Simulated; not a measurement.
# P2Se4K2, PBE: a self-consistent calculation at fixed positions

Program: an electronic-structure code (development build), plane waves with its own PAW datasets. The cell is a known structure type with other elements put in, at an estimated volume. It was generated, and needn't be a real material.

## Input

Lengths are in Å, energies in eV and positions fractional. Keys for the starting density, mixing and convergence are left out.

```yaml
crystal:
  lattice:
    - [0.0, 6.004219, 0.0]
    - [6.656115, -3.00211, 0.0]
    - [2.362164, 0.0, -5.533472]
  atoms:
    - { symbol: P, position: [0.56712, 0.56902, 0.66451] }
    - { symbol: P, position: [0.0019, 0.56902, 0.16451] }
    - { symbol: Se, position: [0.52784, 0.4883, 0.26396] }
    - { symbol: Se, position: [0.96046, 0.4883, 0.76396] }
    - { symbol: Se, position: [0.75356, 0.97984, 0.50724] }
    - { symbol: Se, position: [0.22628, 0.97984, 0.00724] }
    - { symbol: K, position: [0.741, 0.0, 0.999] }
    - { symbol: K, position: [0.259, 0.0, 0.499] }
kpoints:
  mp_grid: { grid: [4, 3, 3], shift: [0.0, 0.0, 0.0] }
magnetization:
  spin_polarized: false
scf:
  occupations: { method: fermi_dirac }
  lower_state_search: "off"
hamiltonian:
  pseudopotentials: { kind: paw }
  xc: pbe
basis:
  ecutwfc: 420
```

## Result

- Free energy: -26464.9983 eV per cell, -3308.1248 eV per atom (its zero depends on the PAW datasets)
- Energy extrapolated to zero smearing: -26464.9811 eV per cell
- Valence electrons: 92
- k-points at the start of the run: 19
- Spin: not polarised

Electrons near each atom are the smooth valence density's integral over a sphere (radii in Å: P 1.39, Se 1.40, K 1.40). The spheres may overlap, only waves up to 11 Å⁻¹ are summed, and the values aren't ionic charges.

| Atom | Electrons |
|---|---|
| P 1 | 3.95 |
| P 2 | 3.95 |
| Se 3 | 14.80 |
| Se 4 | 14.80 |
| Se 5 | 14.95 |
| Se 6 | 14.95 |
| K 7 | 7.96 |
| K 8 | 7.96 |

Long-wave Fourier components of the smooth valence density, as its integral over the cell times exp(-iG·r), in electrons:

| h k l | d, Å | Re | Im |
|---|---|---|---|
| 0 1 0 | 6.122 | 8.40 | 4.80 |
| 1 -1 0 | 5.391 | 1.67 | -7.41 |
| 1 0 0 | 5.391 | 1.67 | 7.41 |
| 1 0 1 | 4.246 | 3.44 | 7.10 |
| 1 -1 -1 | 4.246 | -3.44 | 7.10 |
| 1 0 -1 | 3.566 | 8.64 | -32.2 |
| 1 -1 1 | 3.566 | -8.64 | -32.2 |
| 1 -2 -1 | 3.417 | -4.32 | -30.8 |
| 1 1 1 | 3.417 | 4.32 | -30.8 |
| 1 1 0 | 3.375 | 1.44 | -5.14 |
| 1 -2 0 | 3.375 | 1.44 | 5.14 |
| 0 2 0 | 3.061 | 55.7 | 6.34 |
| 2 -1 0 | 3.002 | -54.2 | 0.00 |
| 0 1 2 | 3.002 | 56.2 | 0.61 |

This state isn't known to be the ground state.
